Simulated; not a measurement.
# Au2Li2Ce, PBE: a self-consistent calculation at fixed positions

Program: an electronic-structure code (development build), plane waves with its own PAW datasets. The cell is a known structure type with other elements put in, then strained and with its atoms displaced. It was generated, and needn't be a real material.

## Input

Lengths are in Å, energies in eV and positions fractional. Keys for the starting density, mixing and convergence are left out.

```yaml
crystal:
  lattice:
    - [-0.093138, 4.245693, -0.106681]
    - [4.234296, -0.093138, -0.029792]
    - [2.105839, 2.202539, -4.915857]
  atoms:
    - { symbol: Au, position: [0.746838, 0.254185, 0.482889] }
    - { symbol: Au, position: [0.279118, 0.764425, 0.485236] }
    - { symbol: Li, position: [0.37846, 0.362442, 0.237627] }
    - { symbol: Li, position: [0.603293, 0.625344, 0.764975] }
    - { symbol: Ce, position: [0.996618, 0.987598, 0.986102] }
kpoints:
  mp_grid: { grid: [5, 5, 4], shift: [0.0, 0.5, 0.5] }
magnetization:
  spin_polarized: false
scf:
  occupations: { method: fermi_dirac }
  lower_state_search: "off"
hamiltonian:
  pseudopotentials: { kind: paw }
  xc: pbe
basis:
  ecutwfc: 420
```

## Result

- Free energy: -33285.0440 eV per cell, -6657.0088 eV per atom (its zero depends on the PAW datasets)
- Energy extrapolated to zero smearing: -33284.8860 eV per cell
- Valence electrons: 56
- k-points at the start of the run: 50
- Spin: not polarised

Electrons near each atom are the smooth valence density's integral over a sphere (radii in Å: Au 1.40, Li 1.40, Ce 1.40). The spheres may overlap, only waves up to 11 Å⁻¹ are summed, and the values aren't ionic charges.

| Atom | Electrons |
|---|---|
| Au 1 | 17.96 |
| Au 2 | 17.97 |
| Li 3 | 3.47 |
| Li 4 | 3.26 |
| Ce 5 | 9.32 |

Long-wave Fourier components of the smooth valence density, as its integral over the cell times exp(-iG·r), in electrons:

| h k l | d, Å | Re | Im |
|---|---|---|---|
| 0 0 1 | 4.843 | -22.7 | -2.44 |
| 1 0 1 | 3.959 | 6.59 | 0.62 |
| 0 1 1 | 3.900 | 1.89 | 0.93 |
| 0 1 0 | 3.854 | 4.41 | 0.33 |
| 1 0 0 | 3.811 | 0.29 | 0.17 |
| 1 -1 0 | 3.063 | -15.4 | 0.36 |
| 1 1 1 | 2.930 | -14.7 | 2.05 |
| 1 0 2 | 2.635 | 3.39 | 0.52 |
| 1 -1 1 | 2.619 | 23.6 | 1.67 |
| 0 1 2 | 2.587 | 6.15 | 1.05 |
| 1 1 2 | 2.560 | 23.2 | 2.10 |
| 1 -1 -1 | 2.559 | 23.6 | -2.89 |
| 0 1 -1 | 2.547 | 5.14 | 0.15 |
| 1 0 -1 | 2.507 | 6.96 | -0.41 |

This state isn't known to be the ground state.
